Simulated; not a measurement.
# In2Nd6, r2SCAN: a self-consistent calculation at fixed positions

Program: an electronic-structure code (development build), plane waves with its own PAW datasets. The cell matches entry 2310950 of the Crystallography Open Database, at 1.034 times its volume per atom.

## Input

Lengths are in Å, energies in eV and positions fractional. Keys for the starting density, mixing and convergence are left out.

```yaml
crystal:
  lattice:
    - [4.98402539, 4.98402539, 0.0]
    - [0.0, 4.98402539, 4.98402539]
    - [4.98402539, 0.0, 4.98402539]
  atoms:
    - { symbol: In, position: [0.0, 0.0, 0.0], spin: 0.0 }
    - { symbol: In, position: [0.5, 0.5, 0.5], spin: 0.0 }
    - { symbol: Nd, position: [0.0, 0.5, 0.0], spin: 3.0 }
    - { symbol: Nd, position: [0.5, 0.0, 0.5], spin: 3.0 }
    - { symbol: Nd, position: [0.0, 0.0, 0.5], spin: 3.0 }
    - { symbol: Nd, position: [0.5, 0.5, 0.0], spin: 3.0 }
    - { symbol: Nd, position: [0.0, 0.5, 0.5], spin: 3.0 }
    - { symbol: Nd, position: [0.5, 0.0, 0.0], spin: 3.0 }
kpoints:
  mp_grid: { grid: [3, 3, 3], shift: [0.0, 0.0, 0.0] }
magnetization:
  spin_polarized: true
scf:
  occupations: { method: fermi_dirac }
hamiltonian:
  pseudopotentials: { kind: paw }
  xc: r2scan
basis:
  ecutwfc: 500
```

## Result

- Free energy: -55299.0743 eV per cell, -6912.3843 eV per atom (its zero depends on the PAW datasets)
- Energy extrapolated to zero smearing: -55298.9256 eV per cell
- Valence electrons: 110
- k-points at the start of the run: 14 (the crystal's symmetry wasn't imposed)
- Spin: collinear
- Total spin moment of the cell: about 23.1 μB

Electrons near each atom are the smooth valence density's integral over a sphere (radii in Å: In 1.40, Nd 1.40). The spheres may overlap, only waves up to 11 Å⁻¹ are summed, and the values aren't ionic charges. The spin moments are the program's own, from other spheres that don't overlap.

| Atom | Electrons | Spin moment, μB |
|---|---|---|
| In 1 | 11.52 | -0.18 |
| In 2 | 11.52 | -0.18 |
| Nd 3 | 11.60 | 3.69 |
| Nd 4 | 11.60 | 3.69 |
| Nd 5 | 11.61 | 3.70 |
| Nd 6 | 11.61 | 3.70 |
| Nd 7 | 11.61 | 3.69 |
| Nd 8 | 11.61 | 3.69 |

Long-wave Fourier components of the smooth valence density, as its integral over the cell times exp(-iG·r), in electrons:

| h k l | d, Å | Re | Im |
|---|---|---|---|
| 0 1 1 | 4.984 | 0.53 | 0.00 |
| 1 0 1 | 4.984 | 0.53 | 0.00 |
| 1 1 0 | 4.984 | 0.55 | 0.00 |
| 0 1 -1 | 3.524 | 1.79 | 0.00 |
| 1 0 -1 | 3.524 | 1.78 | 0.00 |
| 1 2 1 | 3.524 | 1.77 | 0.00 |
| 1 -1 0 | 3.524 | 1.77 | 0.00 |
| 2 1 1 | 3.524 | 1.79 | 0.00 |
| 1 1 2 | 3.524 | 1.77 | 0.00 |
| 0 2 0 | 2.877 | 51.7 | 0.00 |
| 0 0 2 | 2.877 | 51.7 | 0.00 |
| 2 0 0 | 2.877 | 51.7 | 0.00 |
| 2 2 2 | 2.877 | 51.7 | 0.00 |
| 0 2 2 | 2.492 | 42.9 | 0.00 |

A later search on this cell and these settings reached a state 3.9 meV per atom lower, so the state above isn't the ground state. An open f shell has many self-consistent states, and a run often ends in a higher one.
